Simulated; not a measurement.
# Ni3Er, r2SCAN: a self-consistent calculation at fixed positions

Program: an electronic-structure code (development build), plane waves with its own PAW datasets. The cell is a known structure type with other elements put in, at an estimated volume. It was generated, and needn't be a real material.

## Input

Lengths are in Å, energies in eV and positions fractional. Keys for the starting density, mixing and convergence are left out.

```yaml
crystal:
  lattice:
    - [3.782488, 0.0, 0.0]
    - [0.0, 3.782488, 0.0]
    - [0.0, 0.0, 3.782488]
  atoms:
    - { symbol: Ni, position: [0.0, 0.5, 0.5] }
    - { symbol: Ni, position: [0.5, 0.0, 0.5] }
    - { symbol: Ni, position: [0.5, 0.5, 0.0] }
    - { symbol: Er, position: [0.0, 0.0, 0.0] }
kpoints:
  mp_grid: { grid: [5, 5, 5], shift: [0.0, 0.0, 0.0] }
magnetization:
  spin_polarized: false
scf:
  occupations: { method: fermi_dirac }
  lower_state_search: standard
hamiltonian:
  pseudopotentials: { kind: paw }
  xc: r2scan
basis:
  ecutwfc: 500
```

## Result

- Free energy: -29632.8026 eV per cell, -7408.2006 eV per atom (its zero depends on the PAW datasets)
- Energy extrapolated to zero smearing: -29632.5645 eV per cell
- Valence electrons: 76
- k-points at the start of the run: 63 (the crystal's symmetry wasn't imposed)
- Spin: not polarised

Electrons near each atom are the smooth valence density's integral over a sphere (radii in Å: Ni 1.38, Er 1.40). The spheres may overlap, only waves up to 11 Å⁻¹ are summed, and the values aren't ionic charges.

| Atom | Electrons |
|---|---|
| Ni 1 | 17.75 |
| Ni 2 | 17.75 |
| Ni 3 | 17.75 |
| Er 4 | 20.42 |

Long-wave Fourier components of the smooth valence density, as its integral over the cell times exp(-iG·r), in electrons:

| h k l | d, Å | Re | Im |
|---|---|---|---|
| 0 0 1 | 3.783 | 1.56 | 0.00 |
| 0 1 0 | 3.783 | 1.56 | 0.00 |
| 1 0 0 | 3.783 | 1.56 | 0.00 |
| 0 1 1 | 2.675 | 0.53 | 0.00 |
| 0 1 -1 | 2.675 | 0.53 | 0.00 |
| 1 0 1 | 2.675 | 0.53 | 0.00 |
| 1 0 -1 | 2.675 | 0.53 | 0.00 |
| 1 1 0 | 2.675 | 0.53 | 0.00 |
| 1 -1 0 | 2.675 | 0.53 | 0.00 |
| 1 1 1 | 2.184 | 44.8 | 0.00 |
| 1 1 -1 | 2.184 | 44.8 | 0.00 |
| 1 -1 1 | 2.184 | 44.8 | 0.00 |
| 1 -1 -1 | 2.184 | 44.8 | 0.00 |
| 0 0 2 | 1.891 | 39.5 | 0.00 |

This state isn't known to be the ground state.
